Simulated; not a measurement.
# Mo2InO8N, PBE +U: a self-consistent calculation at fixed positions

Program: an electronic-structure code (development build), plane waves with its own PAW datasets. The cell is a known structure type with other elements put in, at an estimated volume. It was generated, and needn't be a real material.

## Input

Lengths are in Å, energies in eV and positions fractional. Keys for the starting density, mixing and convergence are left out.

```yaml
crystal:
  lattice:
    - [5.323468, 0.0, 0.0]
    - [-2.661734, 4.610259, 0.0]
    - [0.0, 0.0, 6.976241]
  atoms:
    - { symbol: Mo, position: [0.3333, 0.6667, 0.24013] }
    - { symbol: Mo, position: [0.6667, 0.3333, 0.75987] }
    - { symbol: In, position: [0.0, 0.0, 0.0] }
    - { symbol: O, position: [0.3333, 0.6667, 0.4935] }
    - { symbol: O, position: [0.6667, 0.3333, 0.5065] }
    - { symbol: "N", position: [0.0, 0.0, 0.5] }
    - { symbol: O, position: [0.151, 0.302, 0.1738] }
    - { symbol: O, position: [0.698, 0.849, 0.1738] }
    - { symbol: O, position: [0.151, 0.849, 0.1738] }
    - { symbol: O, position: [0.302, 0.151, 0.8262] }
    - { symbol: O, position: [0.849, 0.698, 0.8262] }
    - { symbol: O, position: [0.849, 0.151, 0.8262] }
kpoints:
  mp_grid: { grid: [4, 4, 3], shift: [0.0, 0.0, 0.5] }
magnetization:
  spin_polarized: false
scf:
  occupations: { method: fermi_dirac }
  lower_state_search: "off"
hamiltonian:
  pseudopotentials: { kind: paw }
  xc: pbe
  hubbard:
    projectors: all-electron-ortho-atomic
    sites: [{ species: Mo, l: d, u_eff: 3.16 }]
basis:
  ecutwfc: 420
```

## Result

- Free energy: -20410.9071 eV per cell, -1700.9089 eV per atom (its zero depends on the PAW datasets)
- Energy extrapolated to zero smearing: -20410.7355 eV per cell
- Valence electrons: 94
- k-points at the start of the run: 17
- Spin: not polarised

Electrons near each atom are the smooth valence density's integral over a sphere (radii in Å: Mo 1.40, In 1.40, O 0.95, N 1.02). The spheres may overlap, only waves up to 11 Å⁻¹ are summed, and the values aren't ionic charges.

| Atom | Electrons |
|---|---|
| Mo 1 | 14.62 |
| Mo 2 | 14.62 |
| In 3 | 13.85 |
| O 4 | 5.61 |
| O 5 | 5.61 |
| N 6 | 3.92 |
| O 7 | 5.92 |
| O 8 | 5.92 |
| O 9 | 5.92 |
| O 10 | 5.92 |
| O 11 | 5.92 |
| O 12 | 5.92 |

Eigenvalues of the Hubbard occupation matrices (for one spin):

- Mo 1 4d: 0.40 0.40 0.41 0.41 0.41
- Mo 2 4d: 0.40 0.40 0.41 0.41 0.41

Long-wave Fourier components of the smooth valence density, as its integral over the cell times exp(-iG·r), in electrons:

| h k l | d, Å | Re | Im |
|---|---|---|---|
| 0 0 1 | 6.976 | 12.5 | 0.00 |
| 0 1 0 | 4.610 | 7.34 | 0.00 |
| 1 0 0 | 4.610 | 7.34 | 0.00 |
| 1 -1 0 | 4.610 | 7.32 | 0.00 |
| 0 1 1 | 3.846 | 36.1 | 0.00 |
| 0 1 -1 | 3.846 | -8.66 | 0.00 |
| 1 0 1 | 3.846 | -8.66 | 0.00 |
| 1 0 -1 | 3.846 | 36.1 | 0.00 |
| 1 -1 1 | 3.846 | 36.1 | 0.00 |
| 1 -1 -1 | 3.846 | -8.65 | 0.00 |
| 0 0 2 | 3.488 | -12.3 | 0.00 |
| 0 1 2 | 2.782 | 14.2 | 0.00 |
| 0 1 -2 | 2.782 | 2.89 | 0.00 |
| 1 0 2 | 2.782 | 2.89 | 0.00 |

This state isn't known to be the ground state.
